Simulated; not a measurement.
# Pb3Yb, PBEsol: a self-consistent calculation at fixed positions

Program: an electronic-structure code (development build), plane waves with its own PAW datasets. The cell is strained, with displaced atoms. It was generated, and needn't be a real material.

## Input

Lengths are in Å, energies in eV and positions fractional. Keys for the starting density, mixing and convergence are left out.

```yaml
crystal:
  lattice:
    - [4.922464, 0.049006, -0.208764]
    - [0.049006, 5.007115, -0.022894]
    - [-0.208764, -0.022894, 4.924995]
  atoms:
    - { symbol: Pb, position: [0.002724, 0.482585, 0.48114] }
    - { symbol: Pb, position: [0.536549, 0.994531, 0.500757] }
    - { symbol: Pb, position: [0.509926, 0.450327, 0.001973] }
    - { symbol: Yb, position: [0.019856, 0.001108, 0.994888] }
kpoints:
  mp_grid: { grid: [4, 4, 4], shift: [0.0, 0.5, 0.5] }
magnetization:
  spin_polarized: false
scf:
  occupations: { method: fermi_dirac, width: 0.0184 }
  lower_state_search: "off"
hamiltonian:
  pseudopotentials: { kind: paw }
  xc: pbesol
basis:
  ecutwfc: 420
```

## Result

- Free energy: -48942.5558 eV per cell, -12235.6390 eV per atom (its zero depends on the PAW datasets)
- Energy extrapolated to zero smearing: -48942.5556 eV per cell
- Valence electrons: 66
- k-points at the start of the run: 32
- Spin: not polarised

Electrons near each atom are the smooth valence density's integral over a sphere (radii in Å: Pb 1.40, Yb 1.40). The spheres may overlap, only waves up to 11 Å⁻¹ are summed, and the values aren't ionic charges.

| Atom | Electrons |
|---|---|
| Pb 1 | 12.01 |
| Pb 2 | 12.02 |
| Pb 3 | 12.03 |
| Yb 4 | 21.99 |

Long-wave Fourier components of the smooth valence density, as its integral over the cell times exp(-iG·r), in electrons:

| h k l | d, Å | Re | Im |
|---|---|---|---|
| 0 1 0 | 5.006 | 10.1 | -4.31 |
| 0 0 1 | 4.912 | 9.57 | -0.70 |
| 1 0 0 | 4.909 | 9.64 | 0.42 |
| 1 0 -1 | 3.629 | 8.86 | -3.16 |
| 1 1 0 | 3.539 | 8.93 | 0.67 |
| 0 1 -1 | 3.520 | 9.59 | -3.91 |
| 0 1 1 | 3.492 | 9.28 | -0.43 |
| 1 -1 0 | 3.472 | 8.78 | -1.86 |
| 1 0 1 | 3.334 | 8.80 | -3.73 |
| 1 1 -1 | 2.966 | 37.9 | -2.36 |
| 1 -1 -1 | 2.910 | 36.7 | -8.56 |
| 1 1 1 | 2.785 | 35.7 | 0.12 |
| 1 -1 1 | 2.765 | 35.2 | -5.75 |
| 0 2 0 | 2.503 | 31.3 | 4.99 |

This state isn't known to be the ground state.
